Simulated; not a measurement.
# SeY, PBEsol: a self-consistent calculation at fixed positions

Program: an electronic-structure code (development build), plane waves with its own PAW datasets. The cell matches entry 1527462 of the Crystallography Open Database, at 0.949 times its volume per atom.

## Input

Lengths are in Å, energies in eV and positions fractional. Keys for the starting density, mixing and convergence are left out.

```yaml
crystal:
  lattice:
    - [0.0, 2.82533, 2.82533]
    - [2.82533, 0.0, 2.82533]
    - [2.82533, 2.82533, 0.0]
  atoms:
    - { symbol: Se, position: [0.0, 0.0, 0.0] }
    - { symbol: "Y", position: [0.5, 0.5, 0.5] }
kpoints:
  mp_grid: { grid: [6, 6, 6], shift: [0.0, 0.0, 0.0] }
magnetization:
  spin_polarized: false
scf:
  occupations: { method: fermi_dirac }
  lower_state_search: "off"
hamiltonian:
  pseudopotentials: { kind: paw }
  xc: pbesol
basis:
  ecutwfc: 420
```

## Result

- Free energy: -9223.0251 eV per cell, -4611.5125 eV per atom (its zero depends on the PAW datasets)
- Energy extrapolated to zero smearing: -9223.0147 eV per cell
- Valence electrons: 27
- k-points at the start of the run: 16
- Spin: not polarised

Electrons near each atom are the smooth valence density's integral over a sphere (radii in Å: Se 1.40, Y 1.40). The spheres may overlap, only waves up to 11 Å⁻¹ are summed, and the values aren't ionic charges.

| Atom | Electrons |
|---|---|
| Se 1 | 15.22 |
| Y 2 | 9.00 |

Long-wave Fourier components of the smooth valence density, as its integral over the cell times exp(-iG·r), in electrons:

| h k l | d, Å | Re | Im |
|---|---|---|---|
| 0 0 1 | 3.262 | 5.74 | 0.00 |
| 0 1 0 | 3.262 | 5.74 | 0.00 |
| 1 0 0 | 3.262 | 5.74 | 0.00 |
| 1 1 1 | 3.262 | 5.74 | 0.00 |
| 0 1 1 | 2.825 | 15.3 | 0.00 |
| 1 0 1 | 2.825 | 15.3 | 0.00 |
| 1 1 0 | 2.825 | 15.3 | 0.00 |
| 0 1 -1 | 1.998 | 10.6 | 0.00 |
| 1 0 -1 | 1.998 | 10.6 | 0.00 |
| 1 1 2 | 1.998 | 10.6 | 0.00 |
| 1 2 1 | 1.998 | 10.6 | 0.00 |
| 1 -1 0 | 1.998 | 10.6 | 0.00 |
| 2 1 1 | 1.998 | 10.6 | 0.00 |
| 0 1 2 | 1.704 | 4.57 | 0.00 |

This state isn't known to be the ground state.
